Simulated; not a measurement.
# Zn5V4, r2SCAN: a self-consistent calculation at fixed positions

Program: an electronic-structure code (development build), plane waves with its own PAW datasets. The cell is strained, with displaced atoms. It was generated, and needn't be a real material.

## Input

Lengths are in Å, energies in eV and positions fractional. Keys for the starting density, mixing and convergence are left out.

```yaml
crystal:
  lattice:
    - [-0.004388, 0.002691, 3.258278]
    - [4.494329, -4.438136, 1.619357]
    - [4.521683, 4.461102, -1.631483]
  atoms:
    - { symbol: Zn, position: [0.304902, 0.013328, 0.660449] }
    - { symbol: Zn, position: [0.315706, 0.346177, 0.000425] }
    - { symbol: Zn, position: [0.695202, 0.015275, 0.353802] }
    - { symbol: Zn, position: [0.718942, 0.648874, 0.002935] }
    - { symbol: V, position: [0.049617, 0.332197, 0.314378] }
    - { symbol: V, position: [0.388524, 0.646582, 0.333385] }
    - { symbol: V, position: [0.029721, 0.640839, 0.647378] }
    - { symbol: V, position: [0.620491, 0.350979, 0.640554] }
    - { symbol: Zn, position: [0.009181, 0.97292, 0.982201] }
kpoints:
  mp_grid: { grid: [6, 3, 3], shift: [0.5, 0.5, 0.5] }
magnetization:
  spin_polarized: false
scf:
  occupations: { method: methfessel_paxton, width: 0.1392 }
  lower_state_search: "off"
hamiltonian:
  pseudopotentials: { kind: paw }
  xc: r2scan
basis:
  ecutwfc: 500
```

## Result

- Free energy: -28296.4716 eV per cell, -3144.0524 eV per atom (its zero depends on the PAW datasets)
- Energy extrapolated to zero smearing: -28296.4721 eV per cell
- Valence electrons: 112
- k-points at the start of the run: 27
- Spin: not polarised

Electrons near each atom are the smooth valence density's integral over a sphere (radii in Å: Zn 1.40, V 1.40). The spheres may overlap, only waves up to 11 Å⁻¹ are summed, and the values aren't ionic charges.

| Atom | Electrons |
|---|---|
| Zn 1 | 11.50 |
| Zn 2 | 11.54 |
| Zn 3 | 11.48 |
| Zn 4 | 11.59 |
| V 5 | 12.37 |
| V 6 | 12.27 |
| V 7 | 12.29 |
| V 8 | 12.37 |
| Zn 9 | 11.29 |

Long-wave Fourier components of the smooth valence density, as the integral over the cell of the density times exp(-iG·r), in electrons:

| h k l | d, Å | Re | Im |
|---|---|---|---|
| 0 0 1 | 6.351 | -4.54 | -0.95 |
| 0 1 0 | 6.318 | -7.22 | -1.54 |
| 0 1 1 | 4.508 | -1.34 | 4.35 |
| 0 1 -1 | 4.451 | 1.14 | 0.55 |
| 0 0 2 | 3.175 | 5.61 | -0.95 |
| 0 2 0 | 3.159 | 8.88 | -1.49 |
| 1 0 -1 | 3.067 | 2.55 | -0.42 |
| 1 1 0 | 3.062 | -1.22 | 3.85 |
| 1 0 0 | 3.061 | 1.36 | -3.77 |
| 1 1 -1 | 3.058 | -2.28 | -2.78 |
| 0 1 2 | 2.852 | -0.70 | 7.87 |
| 0 2 1 | 2.843 | -2.32 | 9.15 |
| 0 1 -2 | 2.823 | 0.90 | -2.10 |
| 0 2 -1 | 2.814 | -1.31 | 1.37 |

This state isn't known to be the ground state.
